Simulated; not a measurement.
# F2, a composed functional: a self-consistent calculation at fixed positions

Program: an electronic-structure code (development build), plane waves with its own PAW datasets. The system is an isolated atom, molecule or cluster in a periodic box.

## Input

Lengths are in Å, energies in eV and positions fractional. Keys for the starting density, mixing and convergence are left out.

```yaml
crystal:
  lattice:
    - [9.356229, 0.0, 0.0]
    - [0.0, 9.212458, 0.0]
    - [0.0, 0.0, 8.533277]
  atoms:
    - { symbol: F, position: [0.205883, 0.180892, 0.058669] }
    - { symbol: F, position: [0.120565, 0.109266, 0.037988] }
kpoints:
  mp_grid: { grid: [1, 1, 1], shift: [0.0, 0.0, 0.0] }
magnetization:
  spin_polarized: false
scf:
  occupations: { method: cold, width: 0.028 }
  lower_state_search: "off"
hamiltonian:
  pseudopotentials: { kind: paw }
  xc:
    exchange: { pbe: { weight: 1.0, kappa: 0.838, mu: 0.1652 } }
    correlation: { pbe: { weight: 1.0, beta: 0.0632 } }
basis:
  ecutwfc: 420
```

## Result

- Free energy: -1596.5129 eV per cell, -798.2565 eV per atom (its zero depends on the PAW datasets)
- Energy extrapolated to zero smearing: -1596.5129 eV per cell
- Valence electrons: 14
- k-points at the start of the run: 1
- Spin: not polarised

Electrons near each atom are the smooth valence density's integral over a sphere (radii in Å: F 0.96). The spheres may overlap, only waves up to 11 Å⁻¹ are summed, and the values aren't ionic charges.

| Atom | Electrons |
|---|---|
| F 1 | 7.96 |
| F 2 | 7.96 |

Long-wave Fourier components of the smooth valence density, as its integral over the cell times exp(-iG·r), in electrons:

| h k l | d, Å | Re | Im |
|---|---|---|---|
| 1 0 0 | 9.356 | 6.78 | -11.2 |
| 0 1 0 | 9.213 | 8.09 | -10.4 |
| 0 0 1 | 8.533 | 12.8 | -4.02 |
| 1 1 0 | 6.564 | -4.13 | -10.8 |
| 1 -1 0 | 6.564 | 13.1 | -1.49 |
| 1 0 1 | 6.305 | 2.95 | -12.0 |
| 1 0 -1 | 6.305 | 9.61 | -8.46 |
| 0 1 1 | 6.260 | 4.36 | -11.7 |
| 0 1 -1 | 6.260 | 10.6 | -7.37 |
| 1 1 1 | 5.203 | -6.64 | -8.39 |
| 1 1 -1 | 5.203 | -0.72 | -11.5 |
| 1 -1 1 | 5.203 | 11.5 | -5.11 |
| 1 -1 -1 | 5.203 | 12.5 | 2.39 |
| 2 0 0 | 4.678 | -4.91 | -9.42 |

This state isn't known to be the ground state.
